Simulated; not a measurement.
# I2O2, PBE: a self-consistent calculation at fixed positions

Program: an electronic-structure code (development build), plane waves with its own PAW datasets. The cell is a crystal's, with a point defect. It was generated, and needn't be a real material.

## Input

Lengths are in Å, energies in eV and positions fractional. Keys for the starting density, mixing and convergence are left out.

```yaml
crystal:
  lattice:
    - [0.003368, 3.997197, -0.011049]
    - [3.834991, 0.003233, -0.049896]
    - [2.029853, 2.02374, -8.432757]
  atoms:
    - { symbol: I, position: [0.164803, 0.164483, 0.686308] }
    - { symbol: I, position: [0.830736, 0.823641, 0.338733] }
    - { symbol: O, position: [0.494669, 0.986286, 0.999831] }
    - { symbol: O, position: [0.981538, 0.525919, 0.994567] }
kpoints:
  mp_grid: { grid: [5, 5, 2], shift: [0.0, 0.0, 0.0] }
magnetization:
  spin_polarized: false
scf:
  occupations: { method: fermi_dirac, width: 0.0683 }
  lower_state_search: "off"
hamiltonian:
  pseudopotentials: { kind: paw }
  xc: pbe
basis:
  ecutwfc: 420
```

## Result

- Free energy: -16148.1996 eV per cell, -4037.0499 eV per atom (its zero depends on the PAW datasets)
- Energy extrapolated to zero smearing: -16148.1173 eV per cell
- Valence electrons: 46
- k-points at the start of the run: 26
- Spin: not polarised

Electrons near each atom are the smooth valence density's integral over a sphere (radii in Å: I 1.40, O 0.95). The spheres may overlap, only waves up to 11 Å⁻¹ are summed, and the values aren't ionic charges.

| Atom | Electrons |
|---|---|
| I 1 | 14.75 |
| I 2 | 14.78 |
| O 3 | 5.06 |
| O 4 | 5.06 |

Long-wave Fourier components of the smooth valence density, as its integral over the cell times exp(-iG·r), in electrons:

| h k l | d, Å | Re | Im |
|---|---|---|---|
| 0 0 1 | 8.400 | -2.75 | 1.32 |
| 0 0 2 | 4.200 | -4.13 | 2.61 |
| 1 0 1 | 3.893 | 12.9 | -0.30 |
| 1 0 0 | 3.884 | 11.9 | 0.60 |
| 0 1 1 | 3.759 | 13.1 | 0.47 |
| 0 1 0 | 3.717 | 11.2 | 1.64 |
| 1 0 2 | 3.262 | -21.2 | 3.71 |
| 1 0 -1 | 3.245 | -21.2 | -1.76 |
| 0 1 2 | 3.203 | -20.8 | 3.32 |
| 0 1 -1 | 3.126 | -20.6 | -1.18 |
| 0 0 3 | 2.800 | 26.2 | -3.97 |
| 1 1 1 | 2.769 | 10.6 | -0.93 |
| 1 -1 0 | 2.765 | 10.7 | -1.33 |
| 1 1 2 | 2.648 | -14.7 | 0.17 |

This state isn't known to be the ground state.
